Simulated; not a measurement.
# TlGdS2, B3LYP: a self-consistent calculation at fixed positions

Program: an electronic-structure code (development build), plane waves with its own PAW datasets. The cell is a known structure type with other elements put in, then strained and with its atoms displaced. It was generated, and needn't be a real material.

## Input

Lengths are in Å, energies in eV and positions fractional. Keys for the starting density, mixing and convergence are left out.

```yaml
crystal:
  lattice:
    - [4.063277, 0.03161, 0.069295]
    - [-2.004263, 3.437714, -0.085051]
    - [-1.893561, 1.027065, 7.15946]
  atoms:
    - { symbol: Tl, position: [0.041966, 0.029219, 0.002863] }
    - { symbol: Gd, position: [0.485898, 0.501095, 0.467763], spin: 7.0 }
    - { symbol: S, position: [0.249716, 0.789652, 0.682959] }
    - { symbol: S, position: [0.77099, 0.219497, 0.311244] }
kpoints:
  mp_grid: { grid: [3, 3, 2], shift: [0, 0, 0] }
magnetization:
  spin_polarized: true
scf:
  occupations: { method: methfessel_paxton, width: 0.2089 }
hamiltonian:
  pseudopotentials: { kind: paw }
  xc: b3lyp
basis:
  ecutwfc: 420
```

## Result

The hybrid ran on the mesh above. Its free energy and density were then corrected to a 5×5×3 mesh, by adding the change that a BLYP run showed between the two meshes.

- Free energy: -22625.4178 eV per cell, -5656.3544 eV per atom (its zero depends on the PAW datasets)
- Valence electrons: 43
- k-points at the start of the run: 10
- Spin: collinear
- Total spin moment of the cell: about 7.0 μB

Electrons near each atom are the smooth valence density's integral over a sphere (radii in Å: Tl 1.40, Gd 1.40, S 1.32). The spheres may overlap, only waves up to 11 Å⁻¹ are summed, and the values aren't ionic charges. The spin moments are the program's own, from other spheres that don't overlap.

| Atom | Electrons | Spin moment, μB |
|---|---|---|
| Tl 1 | 11.17 | 0.00 |
| Gd 2 | 15.78 | 6.92 |
| S 3 | 5.40 | -0.01 |
| S 4 | 5.58 | -0.02 |

Long-wave Fourier components of the smooth valence density, as its integral over the cell times exp(-iG·r), in electrons:

| h k l | d, Å | Re | Im |
|---|---|---|---|
| 0 0 1 | 7.205 | -8.39 | -3.40 |
| 0 0 2 | 3.603 | 14.3 | 4.22 |
| 1 0 0 | 3.488 | -3.41 | -3.12 |
| 0 1 0 | 3.425 | -2.27 | -1.42 |
| 1 -1 -1 | 3.407 | -2.77 | 0.68 |
| 1 -1 0 | 3.353 | 12.8 | 0.68 |
| 1 0 -1 | 3.337 | 12.6 | -2.63 |
| 0 1 1 | 3.260 | 12.2 | 0.71 |
| 1 0 1 | 2.974 | 21.3 | 0.81 |
| 0 1 -1 | 2.950 | 21.0 | -3.43 |
| 1 -1 -2 | 2.865 | 20.5 | -3.62 |
| 1 -1 1 | 2.771 | 0.05 | -3.52 |
| 1 0 -2 | 2.712 | 0.03 | 1.25 |
| 0 1 2 | 2.659 | -0.30 | -4.91 |

This state isn't known to be the ground state.
